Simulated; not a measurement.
# Au2In4Na3SO4F, r2SCAN: a self-consistent calculation at fixed positions

Program: an electronic-structure code (development build), plane waves with its own PAW datasets. The cell is a stack of two films. It was generated, and needn't be a real material.

## Input

Lengths are in Å, energies in eV and positions fractional. Keys for the starting density, mixing and convergence are left out.

```yaml
crystal:
  lattice:
    - [4.785915, -0.027688, 0.036977]
    - [-0.049462, -4.72728, -0.095415]
    - [0.089718, 0.230121, 11.920331]
  atoms:
    - { symbol: Au, position: [0.043576, 0.526609, 0.199813] }
    - { symbol: Au, position: [0.539921, 0.041667, 0.455039] }
    - { symbol: In, position: [0.050179, 0.030648, 0.075458] }
    - { symbol: In, position: [0.566874, 0.524748, 0.334437] }
    - { symbol: In, position: [0.51006, 0.556392, 0.073615] }
    - { symbol: In, position: [0.050042, 0.033819, 0.332529] }
    - { symbol: Na, position: [0.068952, 0.451742, 0.618841] }
    - { symbol: Na, position: [0.058691, 0.927412, 0.838764] }
    - { symbol: Na, position: [0.506255, 0.408118, 0.84433] }
    - { symbol: S, position: [0.006112, 0.425129, 0.840928] }
    - { symbol: O, position: [0.844608, 0.25162, 0.764335] }
    - { symbol: O, position: [0.208276, 0.613551, 0.761862] }
    - { symbol: O, position: [0.202516, 0.226976, 0.918815] }
    - { symbol: O, position: [0.856653, 0.582442, 0.910776] }
    - { symbol: F, position: [0.536802, 0.90406, 0.610603] }
kpoints:
  mp_grid: { grid: [4, 4, 2], shift: [0.5, 0.5, 0.0] }
magnetization:
  spin_polarized: false
scf:
  occupations: { method: fermi_dirac }
  lower_state_search: "off"
hamiltonian:
  pseudopotentials: { kind: paw }
  xc: r2scan
basis:
  ecutwfc: 500
```

## Result

- Free energy: -57224.8341 eV per cell, -3814.9889 eV per atom (its zero depends on the PAW datasets)
- Energy extrapolated to zero smearing: -57224.7724 eV per cell
- Valence electrons: 154
- k-points at the start of the run: 16
- Spin: not polarised

Electrons near each atom are the smooth valence density's integral over a sphere (radii in Å: Au 1.40, In 1.40, Na 1.40, S 1.32, O 0.95, F 0.96). The spheres may overlap, only waves up to 11 Å⁻¹ are summed, and the values aren't ionic charges.

| Atom | Electrons |
|---|---|
| Au 1 | 18.03 |
| Au 2 | 18.00 |
| In 3 | 11.51 |
| In 4 | 11.45 |
| In 5 | 11.48 |
| In 6 | 11.45 |
| Na 7 | 8.51 |
| Na 8 | 9.85 |
| Na 9 | 9.51 |
| S 10 | 10.36 |
| O 11 | 6.08 |
| O 12 | 5.90 |
| O 13 | 5.91 |
| O 14 | 6.30 |
| F 15 | 6.73 |

Long-wave Fourier components of the smooth valence density, as its integral over the cell times exp(-iG·r), in electrons:

| h k l | d, Å | Re | Im |
|---|---|---|---|
| 0 0 1 | 11.912 | 9.67 | -8.06 |
| 0 0 2 | 5.956 | -9.62 | 16.3 |
| 1 0 0 | 4.785 | 13.2 | -7.98 |
| 0 1 0 | 4.725 | -13.0 | -6.12 |
| 1 0 1 | 4.464 | 25.2 | -8.31 |
| 0 1 -1 | 4.453 | -27.8 | 1.22 |
| 1 0 -1 | 4.418 | 22.3 | -8.91 |
| 0 1 1 | 4.334 | -16.3 | 0.93 |
| 0 0 3 | 3.971 | -12.4 | -6.77 |
| 0 1 -2 | 3.775 | 14.9 | -12.8 |
| 1 0 2 | 3.758 | -32.4 | -3.02 |
| 1 0 -2 | 3.704 | -21.3 | 13.6 |
| 0 1 2 | 3.632 | 35.4 | 7.78 |
| 1 -1 0 | 3.369 | 1.63 | 2.20 |

This state isn't known to be the ground state.
